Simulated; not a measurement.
# Ru2Sr4H11, r2SCAN: a self-consistent calculation at fixed positions

Program: an electronic-structure code (development build), plane waves with its own PAW datasets. The cell is a crystal's, with a point defect. It was generated, and needn't be a real material.

## Input

Lengths are in Å, energies in eV and positions fractional. Keys for the starting density, mixing and convergence are left out.

```yaml
crystal:
  lattice:
    - [-3.654447, 7.208734, 3.602738]
    - [3.854692, 0.016884, 3.769216]
    - [3.877631, 3.718987, -0.006055]
  atoms:
    - { symbol: Ru, position: [0.000932, 0.010125, 0.008862], spin: 2.0 }
    - { symbol: Ru, position: [0.488395, 0.493052, 0.034222], spin: -2.0 }
    - { symbol: Sr, position: [0.109291, 0.384267, 0.231731] }
    - { symbol: Sr, position: [0.650683, 0.903637, 0.213678] }
    - { symbol: Sr, position: [0.365923, 0.118707, 0.721279] }
    - { symbol: Sr, position: [0.887173, 0.609164, 0.744307] }
    - { symbol: H, position: [0.384088, 0.60739, 0.224471] }
    - { symbol: H, position: [0.862674, 0.105328, 0.242192] }
    - { symbol: H, position: [0.136438, 0.862933, 0.222313] }
    - { symbol: H, position: [0.10168, 0.914422, 0.766331] }
    - { symbol: H, position: [0.618205, 0.3665, 0.810041] }
    - { symbol: H, position: [0.399338, 0.599994, 0.778437] }
    - { symbol: H, position: [0.878848, 0.116548, 0.801896] }
    - { symbol: H, position: [0.112745, 0.31023, 0.775034] }
    - { symbol: H, position: [0.60468, 0.842143, 0.766328] }
    - { symbol: H, position: [0.368122, 0.198893, 0.210589] }
    - { symbol: H, position: [0.879992, 0.679847, 0.222514] }
kpoints:
  mp_grid: { grid: [2, 4, 4], shift: [0.5, 0.5, 0.0] }
magnetization:
  spin_polarized: true
scf:
  occupations: { method: fermi_dirac, width: 0.0825 }
hamiltonian:
  pseudopotentials: { kind: paw }
  xc: r2scan
basis:
  ecutwfc: 500
```

## Result

- Free energy: -26186.3215 eV per cell, -1540.3719 eV per atom (its zero depends on the PAW datasets)
- Energy extrapolated to zero smearing: -26186.3189 eV per cell
- Valence electrons: 83
- k-points at the start of the run: 16
- Spin: collinear
- Total spin moment of the cell: about -1.0 μB

Electrons near each atom are the smooth valence density's integral over a sphere (radii in Å: Ru 1.40, Sr 1.40, H 0.66). The spheres may overlap, only waves up to 11 Å⁻¹ are summed, and the values aren't ionic charges. The spin moments are the program's own, from other spheres that don't overlap.

| Atom | Electrons | Spin moment, μB |
|---|---|---|
| Ru 1 | 15.90 | -0.01 |
| Ru 2 | 15.77 | -0.09 |
| Sr 3 | 8.07 | 0.00 |
| Sr 4 | 8.11 | -0.03 |
| Sr 5 | 8.08 | -0.03 |
| Sr 6 | 8.07 | -0.01 |
| H 7 | 0.77 | 0.00 |
| H 8 | 0.70 | 0.00 |
| H 9 | 0.68 | 0.00 |
| H 10 | 0.72 | 0.00 |
| H 11 | 0.68 | 0.00 |
| H 12 | 0.72 | -0.02 |
| H 13 | 0.74 | 0.00 |
| H 14 | 0.79 | 0.00 |
| H 15 | 0.69 | 0.00 |
| H 16 | 0.77 | 0.00 |
| H 17 | 0.73 | 0.00 |

Long-wave Fourier components of the smooth valence density, as its integral over the cell times exp(-iG·r), in electrons:

| h k l | d, Å | Re | Im |
|---|---|---|---|
| 1 0 0 | 8.398 | 2.94 | -1.01 |
| 0 1 1 | 4.631 | 0.50 | 0.53 |
| 0 1 0 | 4.541 | 0.99 | -2.09 |
| 1 0 1 | 4.495 | 1.28 | 1.27 |
| 0 0 1 | 4.364 | 27.5 | -2.59 |
| 1 1 1 | 4.350 | 29.1 | -1.87 |
| 1 -1 0 | 4.326 | 24.6 | 2.11 |
| 2 0 0 | 4.199 | 24.7 | 2.87 |
| 1 -1 -1 | 3.814 | 2.25 | 7.10 |
| 1 1 0 | 3.729 | 2.79 | 1.78 |
| 2 0 1 | 3.655 | 4.56 | -2.50 |
| 1 0 -1 | 3.453 | -0.02 | -0.33 |
| 2 -1 0 | 3.396 | -3.45 | -1.52 |
| 2 1 1 | 3.382 | -3.53 | -1.07 |

This state isn't known to be the ground state.
